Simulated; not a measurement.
# BiRb2NaF6, r2SCAN: a self-consistent calculation at fixed positions

Program: an electronic-structure code (development build), plane waves with its own PAW datasets. The cell is strained, with displaced atoms. It was generated, and needn't be a real material.

## Input

Lengths are in Å, energies in eV and positions fractional. Keys for the starting density, mixing and convergence are left out.

```yaml
crystal:
  lattice:
    - [-0.002, 4.52023, 4.51654]
    - [4.520631, -0.002167, 4.516708]
    - [4.521123, 4.520889, -0.002659]
  atoms:
    - { symbol: Bi, position: [0.003041, 0.997427, 0.999646] }
    - { symbol: Rb, position: [0.240798, 0.256046, 0.250658] }
    - { symbol: Rb, position: [0.742756, 0.751032, 0.7467] }
    - { symbol: Na, position: [0.501267, 0.502578, 0.494116] }
    - { symbol: F, position: [0.767781, 0.233526, 0.229189] }
    - { symbol: F, position: [0.23993, 0.761162, 0.249577] }
    - { symbol: F, position: [0.246133, 0.762095, 0.758984] }
    - { symbol: F, position: [0.767732, 0.238566, 0.750006] }
    - { symbol: F, position: [0.232575, 0.246574, 0.759959] }
    - { symbol: F, position: [0.751793, 0.763696, 0.23742] }
kpoints:
  mp_grid: { grid: [4, 4, 4], shift: [0.0, 0.0, 0.0] }
magnetization:
  spin_polarized: false
scf:
  occupations: { method: methfessel_paxton, width: 0.0542 }
  lower_state_search: "off"
hamiltonian:
  pseudopotentials: { kind: paw }
  xc: r2scan
basis:
  ecutwfc: 500
```

## Result

- Free energy: -25324.7185 eV per cell, -2532.4719 eV per atom (its zero depends on the PAW datasets)
- Energy extrapolated to zero smearing: -25324.7185 eV per cell
- Valence electrons: 84
- k-points at the start of the run: 36
- Spin: not polarised

Electrons near each atom are the smooth valence density's integral over a sphere (radii in Å: Bi 1.40, Rb 1.40, Na 1.40, F 0.96). The spheres may overlap, only waves up to 11 Å⁻¹ are summed, and the values aren't ionic charges.

| Atom | Electrons |
|---|---|
| Bi 1 | 12.86 |
| Rb 2 | 7.44 |
| Rb 3 | 7.44 |
| Na 4 | 8.33 |
| F 5 | 6.75 |
| F 6 | 6.73 |
| F 7 | 6.74 |
| F 8 | 6.73 |
| F 9 | 6.74 |
| F 10 | 6.74 |

Long-wave Fourier components of the smooth valence density, as its integral over the cell times exp(-iG·r), in electrons:

| h k l | d, Å | Re | Im |
|---|---|---|---|
| 0 0 1 | 5.221 | 5.64 | -0.21 |
| 0 1 0 | 5.221 | 6.25 | 0.35 |
| 1 0 0 | 5.220 | 6.55 | -0.20 |
| 1 1 1 | 5.217 | 6.23 | -0.05 |
| 0 1 1 | 4.522 | 19.2 | -0.40 |
| 1 0 1 | 4.522 | 19.0 | 0.26 |
| 1 1 0 | 4.518 | 19.1 | -1.47 |
| 1 -1 0 | 3.198 | 13.0 | 2.29 |
| 0 1 -1 | 3.197 | 12.8 | -0.31 |
| 1 0 -1 | 3.197 | 12.9 | 0.06 |
| 1 1 2 | 3.197 | 12.9 | 0.89 |
| 1 2 1 | 3.195 | 13.0 | -0.14 |
| 2 1 1 | 3.195 | 12.8 | -0.07 |
| 1 -1 -1 | 2.727 | 0.30 | 0.15 |

This state isn't known to be the ground state.
